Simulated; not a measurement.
# Mn, PBE: a self-consistent calculation at fixed positions

Program: an electronic-structure code (development build), plane waves with its own PAW datasets. The cell is a known structure type with other elements put in, at an estimated volume. It was generated, and needn't be a real material.

## Input

Lengths are in Å, energies in eV and positions fractional. Keys for the starting density, mixing and convergence are left out.

```yaml
crystal:
  lattice:
    - [-1.508839, 1.508839, 1.508839]
    - [1.508839, -1.508839, 1.508839]
    - [1.508839, 1.508839, -1.508839]
  atoms:
    - { symbol: Mn, position: [0.0, 0.0, 0.0] }
kpoints:
  mp_grid: { grid: [8, 8, 8], shift: [0.0, 0.0, 0.0] }
magnetization:
  spin_polarized: false
scf:
  occupations: { method: fermi_dirac }
  lower_state_search: "off"
hamiltonian:
  pseudopotentials: { kind: paw }
  xc: pbe
basis:
  ecutwfc: 420
```

## Result

- Free energy: -3898.2823 eV per cell, -3898.2823 eV per atom (its zero depends on the PAW datasets)
- Energy extrapolated to zero smearing: -3898.2342 eV per cell
- Valence electrons: 15
- k-points at the start of the run: 29
- Spin: not polarised

Electrons near each atom are the smooth valence density's integral over a sphere (radii in Å: Mn 1.40). The spheres may overlap, only waves up to 11 Å⁻¹ are summed, and the values aren't ionic charges.

| Atom | Electrons |
|---|---|
| Mn 1 | 14.51 |

Long-wave Fourier components of the smooth valence density, as its integral over the cell times exp(-iG·r), in electrons:

| h k l | d, Å | Re | Im |
|---|---|---|---|
| 0 0 1 | 2.134 | 7.91 | 0.00 |
| 0 1 0 | 2.134 | 7.91 | 0.00 |
| 0 1 -1 | 2.134 | 7.91 | 0.00 |
| 1 0 0 | 2.134 | 7.91 | 0.00 |
| 1 0 -1 | 2.134 | 7.91 | 0.00 |
| 1 -1 0 | 2.134 | 7.91 | 0.00 |
| 1 1 -1 | 1.509 | 5.20 | 0.00 |
| 1 -1 1 | 1.509 | 5.20 | 0.00 |
| 1 -1 -1 | 1.509 | 5.20 | 0.00 |
| 0 1 1 | 1.232 | 3.62 | 0.00 |
| 0 1 -2 | 1.232 | 3.62 | 0.00 |
| 0 2 -1 | 1.232 | 3.62 | 0.00 |
| 1 0 1 | 1.232 | 3.62 | 0.00 |
| 1 0 -2 | 1.232 | 3.62 | 0.00 |

This state isn't known to be the ground state.
